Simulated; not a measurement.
# ZrK2B2O6, r2SCAN: a self-consistent calculation at fixed positions

Program: an electronic-structure code (development build), plane waves with its own PAW datasets. The cell matches entry 4331426 of the Crystallography Open Database, at 0.977 times its volume per atom.

## Input

Lengths are in Å, energies in eV and positions fractional. Keys for the starting density, mixing and convergence are left out.

```yaml
crystal:
  lattice:
    - [2.62091, 4.539547, 0.0]
    - [-2.62091, 4.539547, 0.0]
    - [0.0, -3.026365, 5.793814]
  atoms:
    - { symbol: Zr, position: [0.0, 0.0, 0.0] }
    - { symbol: K, position: [0.20963, 0.20963, 0.62889] }
    - { symbol: K, position: [0.79037, 0.79037, 0.37111] }
    - { symbol: B, position: [0.4033, 0.4034, 0.21] }
    - { symbol: B, position: [0.5967, 0.5966, 0.79] }
    - { symbol: O, position: [0.25359, 0.25359, 0.21267] }
    - { symbol: O, position: [0.70549, 0.25359, 0.21267] }
    - { symbol: O, position: [0.25359, 0.70549, 0.21267] }
    - { symbol: O, position: [0.29451, 0.74641, 0.78733] }
    - { symbol: O, position: [0.74641, 0.74641, 0.78733] }
    - { symbol: O, position: [0.74641, 0.29451, 0.78733] }
kpoints:
  mp_grid: { grid: [4, 4, 3], shift: [0.0, 0.0, 0.5] }
magnetization:
  spin_polarized: false
scf:
  occupations: { method: gaussian, width: 0.0256 }
  lower_state_search: "off"
hamiltonian:
  pseudopotentials: { kind: paw }
  xc: r2scan
basis:
  ecutwfc: 500
```

## Result

- Free energy: -11020.2651 eV per cell, -1001.8423 eV per atom (its zero depends on the PAW datasets)
- Energy extrapolated to zero smearing: -11020.2651 eV per cell
- Valence electrons: 72
- k-points at the start of the run: 26
- Spin: not polarised

Electrons near each atom are the smooth valence density's integral over a sphere (radii in Å: Zr 1.40, K 1.40, B 1.15, O 0.95). The spheres may overlap, only waves up to 11 Å⁻¹ are summed, and the values aren't ionic charges.

| Atom | Electrons |
|---|---|
| Zr 1 | 10.41 |
| K 2 | 7.88 |
| K 3 | 7.88 |
| B 4 | 5.43 |
| B 5 | 5.43 |
| O 6 | 5.95 |
| O 7 | 5.95 |
| O 8 | 5.95 |
| O 9 | 5.95 |
| O 10 | 5.95 |
| O 11 | 5.95 |

Long-wave Fourier components of the smooth valence density, as its integral over the cell times exp(-iG·r), in electrons:

| h k l | d, Å | Re | Im |
|---|---|---|---|
| 0 0 1 | 5.794 | 8.20 | 0.00 |
| 0 1 0 | 4.392 | 4.98 | 0.00 |
| 1 0 0 | 4.392 | 4.98 | 0.00 |
| 1 1 -1 | 4.392 | 4.98 | 0.00 |
| 0 1 -1 | 4.024 | 7.57 | 0.00 |
| 1 0 -1 | 4.024 | 7.57 | 0.00 |
| 1 1 0 | 4.024 | 7.57 | 0.00 |
| 0 1 1 | 3.139 | -0.39 | 0.00 |
| 1 0 1 | 3.139 | -0.39 | 0.00 |
| 1 1 -2 | 3.139 | -0.39 | 0.00 |
| 0 0 2 | 2.897 | -20.8 | 0.00 |
| 0 1 -2 | 2.760 | 22.7 | 0.00 |
| 1 0 -2 | 2.760 | 22.7 | 0.00 |
| 1 1 1 | 2.760 | 22.7 | 0.00 |

This state isn't known to be the ground state.
